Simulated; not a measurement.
# Sb4Pr2Ni4, r2SCAN: a self-consistent calculation at fixed positions

Program: an electronic-structure code (development build), plane waves with its own PAW datasets. The cell matches entry 1538982 of the Crystallography Open Database, at 0.990 times its volume per atom.

## Input

Lengths are in Å, energies in eV and positions fractional. Keys for the starting density, mixing and convergence are left out.

```yaml
crystal:
  lattice:
    - [-4.35250135, 4.35250135, 9.87111824]
    - [2.17625067, -2.17625067, 4.93555912]
    - [2.17625067, 2.17625067, -4.93555912]
  atoms:
    - { symbol: Sb, position: [0.1875, 0.375, 0.0] }
    - { symbol: Sb, position: [0.6875, 0.375, 0.0] }
    - { symbol: Sb, position: [0.3125, 0.625, 0.0] }
    - { symbol: Sb, position: [0.8125, 0.625, 0.0] }
    - { symbol: Pr, position: [0.0, 0.0, 0.0], spin: 2.0 }
    - { symbol: Pr, position: [0.5, 0.0, 0.0], spin: 2.0 }
    - { symbol: Ni, position: [0.375, 0.25, 0.5], spin: 2.0 }
    - { symbol: Ni, position: [0.875, 0.25, 0.5], spin: 2.0 }
    - { symbol: Ni, position: [0.125, 0.75, 0.5], spin: 2.0 }
    - { symbol: Ni, position: [0.625, 0.75, 0.5], spin: 2.0 }
kpoints:
  mp_grid: { grid: [3, 5, 6], shift: [0.5, 0.0, 0.5] }
magnetization:
  spin_polarized: true
scf:
  occupations: { method: fermi_dirac, width: 0.1416 }
hamiltonian:
  pseudopotentials: { kind: paw }
  xc: r2scan
basis:
  ecutwfc: 500
```

## Result

- Free energy: -63280.2190 eV per cell, -6328.0219 eV per atom (its zero depends on the PAW datasets)
- Energy extrapolated to zero smearing: -63279.9121 eV per cell
- Valence electrons: 158
- k-points at the start of the run: 45 (the crystal's symmetry wasn't imposed)
- Spin: collinear
- Total spin moment of the cell: about 4.5 μB

Electrons near each atom are the smooth valence density's integral over a sphere (radii in Å: Sb 1.40, Pr 1.40, Ni 1.38). The spheres may overlap, only waves up to 11 Å⁻¹ are summed, and the values aren't ionic charges. The spin moments are the program's own, from other spheres that don't overlap.

| Atom | Electrons | Spin moment, μB |
|---|---|---|
| Sb 1 | 13.59 | -0.01 |
| Sb 2 | 13.59 | -0.01 |
| Sb 3 | 13.59 | -0.01 |
| Sb 4 | 13.59 | -0.01 |
| Pr 5 | 10.53 | 2.28 |
| Pr 6 | 10.53 | 2.28 |
| Ni 7 | 17.88 | -0.05 |
| Ni 8 | 17.88 | -0.05 |
| Ni 9 | 17.88 | -0.05 |
| Ni 10 | 17.88 | -0.05 |

Long-wave Fourier components of the smooth valence density, as the integral over the cell of the density times exp(-iG·r), in electrons:

| h k l | d, Å | Re | Im |
|---|---|---|---|
| 2 1 -1 | 4.936 | -46.2 | 0.00 |
| 2 0 0 | 3.982 | -15.0 | 0.00 |
| 0 1 -1 | 3.982 | -15.0 | 0.00 |
| 2 0 -1 | 3.982 | -15.0 | 0.00 |
| 0 1 0 | 3.982 | -15.0 | 0.00 |
| 2 -1 0 | 3.078 | -7.57 | 0.00 |
| 0 0 1 | 3.078 | -7.57 | 0.00 |
| 4 1 -1 | 2.625 | 31.4 | 0.00 |
| 4 1 -2 | 2.625 | 31.4 | 0.00 |
| 2 2 -2 | 2.625 | 31.4 | 0.00 |
| 2 2 -1 | 2.625 | 31.4 | 0.00 |
| 4 0 -1 | 2.611 | 59.9 | 0.00 |
| 0 2 -1 | 2.611 | 59.9 | 0.00 |
| 2 1 0 | 2.611 | 59.9 | 0.00 |

This state isn't known to be the ground state. An open f shell has many self-consistent states, and a run often ends in a higher one.
